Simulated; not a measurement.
# Ni2Au2As2, PBE: a self-consistent calculation at fixed positions

Program: an electronic-structure code (development build), plane waves with its own PAW datasets. The cell is a known structure type with other elements put in, at an estimated volume. It was generated, and needn't be a real material.

## Input

Lengths are in Å, energies in eV and positions fractional. Keys for the starting density, mixing and convergence are left out.

```yaml
crystal:
  lattice:
    - [3.763492, 0.0, 0.0]
    - [0.0, 3.763492, 0.0]
    - [0.0, 0.0, 6.504032]
  atoms:
    - { symbol: Ni, position: [0.0, 0.0, 0.0] }
    - { symbol: Ni, position: [0.5, 0.5, 0.0] }
    - { symbol: Au, position: [0.0, 0.5, 0.75] }
    - { symbol: Au, position: [0.5, 0.0, 0.25] }
    - { symbol: As, position: [0.0, 0.5, 0.357] }
    - { symbol: As, position: [0.5, 0.0, 0.643] }
kpoints:
  mp_grid: { grid: [5, 5, 3], shift: [0.0, 0.0, 0.0] }
magnetization:
  spin_polarized: false
scf:
  occupations: { method: gaussian, width: 0.0547 }
  lower_state_search: "off"
hamiltonian:
  pseudopotentials: { kind: paw }
  xc: pbe
basis:
  ecutwfc: 420
```

## Result

- Free energy: -47688.5850 eV per cell, -7948.0975 eV per atom (its zero depends on the PAW datasets)
- Energy extrapolated to zero smearing: -47688.5830 eV per cell
- Valence electrons: 104
- k-points at the start of the run: 12
- Spin: not polarised

Electrons near each atom are the smooth valence density's integral over a sphere (radii in Å: Ni 1.38, Au 1.40, As 1.40). The spheres may overlap, only waves up to 11 Å⁻¹ are summed, and the values aren't ionic charges.

| Atom | Electrons |
|---|---|
| Ni 1 | 17.85 |
| Ni 2 | 17.85 |
| Au 3 | 18.14 |
| Au 4 | 18.14 |
| As 5 | 13.96 |
| As 6 | 13.96 |

Long-wave Fourier components of the smooth valence density, as its integral over the cell times exp(-iG·r), in electrons:

| h k l | d, Å | Re | Im |
|---|---|---|---|
| 0 0 1 | 6.504 | 16.9 | 0.00 |
| 0 1 1 | 3.257 | 0.00 | -8.55 |
| 0 1 -1 | 3.257 | 0.00 | 8.55 |
| 1 0 1 | 3.257 | 0.00 | 8.55 |
| 1 0 -1 | 3.257 | 0.00 | -8.55 |
| 0 0 2 | 3.252 | -1.39 | 0.00 |
| 1 1 0 | 2.661 | -13.5 | 0.00 |
| 1 -1 0 | 2.661 | -13.5 | 0.00 |
| 1 1 1 | 2.463 | 35.2 | 0.00 |
| 1 1 -1 | 2.463 | 35.2 | 0.00 |
| 1 -1 1 | 2.463 | 35.2 | 0.00 |
| 1 -1 -1 | 2.463 | 35.2 | 0.00 |
| 0 1 2 | 2.461 | 0.00 | -16.8 |
| 0 1 -2 | 2.461 | 0.00 | 16.8 |

This state isn't known to be the ground state.
